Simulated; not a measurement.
# Ba6Cd3, PBE: a self-consistent calculation at fixed positions

Program: an electronic-structure code (development build), plane waves with its own PAW datasets. The cell is a slab in vacuum. It was generated, and needn't be a real material.

## Input

Lengths are in Å, energies in eV and positions fractional. Keys for the starting density, mixing and convergence are left out.

```yaml
crystal:
  lattice:
    - [4.270167, 0.0, 0.0]
    - [0.103272, -4.144074, 0.0]
    - [0.0, 0.0, 30.458987]
  atoms:
    - { symbol: Ba, position: [0.472347, 0.468541, 0.03273] }
    - { symbol: Ba, position: [0.866803, 0.996071, 0.264876] }
    - { symbol: Ba, position: [0.401091, 0.604872, 0.546933] }
    - { symbol: Ba, position: [0.907105, 0.959446, 0.144977] }
    - { symbol: Ba, position: [0.443585, 0.580545, 0.395718] }
    - { symbol: Ba, position: [0.94075, 0.122991, 0.65464] }
    - { symbol: Cd, position: [0.418896, 0.462629, 0.221327] }
    - { symbol: Cd, position: [0.810004, 0.089102, 0.474786] }
    - { symbol: Cd, position: [0.481675, 0.600615, 0.708153] }
kpoints:
  mp_grid: { grid: [4, 4, 1], shift: [0.0, 0.0, 0.0] }
magnetization:
  spin_polarized: false
scf:
  occupations: { method: fermi_dirac }
  lower_state_search: "off"
hamiltonian:
  pseudopotentials: { kind: paw }
  xc: pbe
basis:
  ecutwfc: 420
```

## Result

- Free energy: -60460.5437 eV per cell, -6717.8382 eV per atom (its zero depends on the PAW datasets)
- Energy extrapolated to zero smearing: -60460.3408 eV per cell
- Valence electrons: 120
- k-points at the start of the run: 10
- Spin: not polarised

Electrons near each atom are the smooth valence density's integral over a sphere (radii in Å: Ba 1.40, Cd 1.40). The spheres may overlap, only waves up to 11 Å⁻¹ are summed, and the values aren't ionic charges.

| Atom | Electrons |
|---|---|
| Ba 1 | 7.32 |
| Ba 2 | 7.42 |
| Ba 3 | 7.35 |
| Ba 4 | 7.36 |
| Ba 5 | 7.33 |
| Ba 6 | 7.39 |
| Cd 7 | 18.80 |
| Cd 8 | 18.68 |
| Cd 9 | 18.69 |

Long-wave Fourier components of the smooth valence density, as its integral over the cell times exp(-iG·r), in electrons:

| h k l | d, Å | Re | Im |
|---|---|---|---|
| 0 0 1 | 30.459 | -29.3 | -18.1 |
| 0 0 2 | 15.229 | -12.9 | -26.9 |
| 0 0 3 | 10.153 | -5.46 | -5.34 |
| 0 0 4 | 7.615 | 34.4 | 36.5 |
| 0 0 5 | 6.092 | -11.1 | -24.2 |
| 0 0 6 | 5.077 | 3.03 | -24.4 |
| 0 0 7 | 4.351 | 1.03 | 6.38 |
| 1 0 0 | 4.269 | -25.7 | 8.43 |
| 1 0 1 | 4.228 | -0.78 | -14.5 |
| 1 0 -1 | 4.228 | -2.23 | -9.16 |
| 0 1 0 | 4.144 | -14.5 | -0.29 |
| 1 0 2 | 4.110 | 11.7 | 20.1 |
| 1 0 -2 | 4.110 | 21.1 | 7.64 |
| 0 1 1 | 4.106 | -19.1 | -0.73 |

This state isn't known to be the ground state.
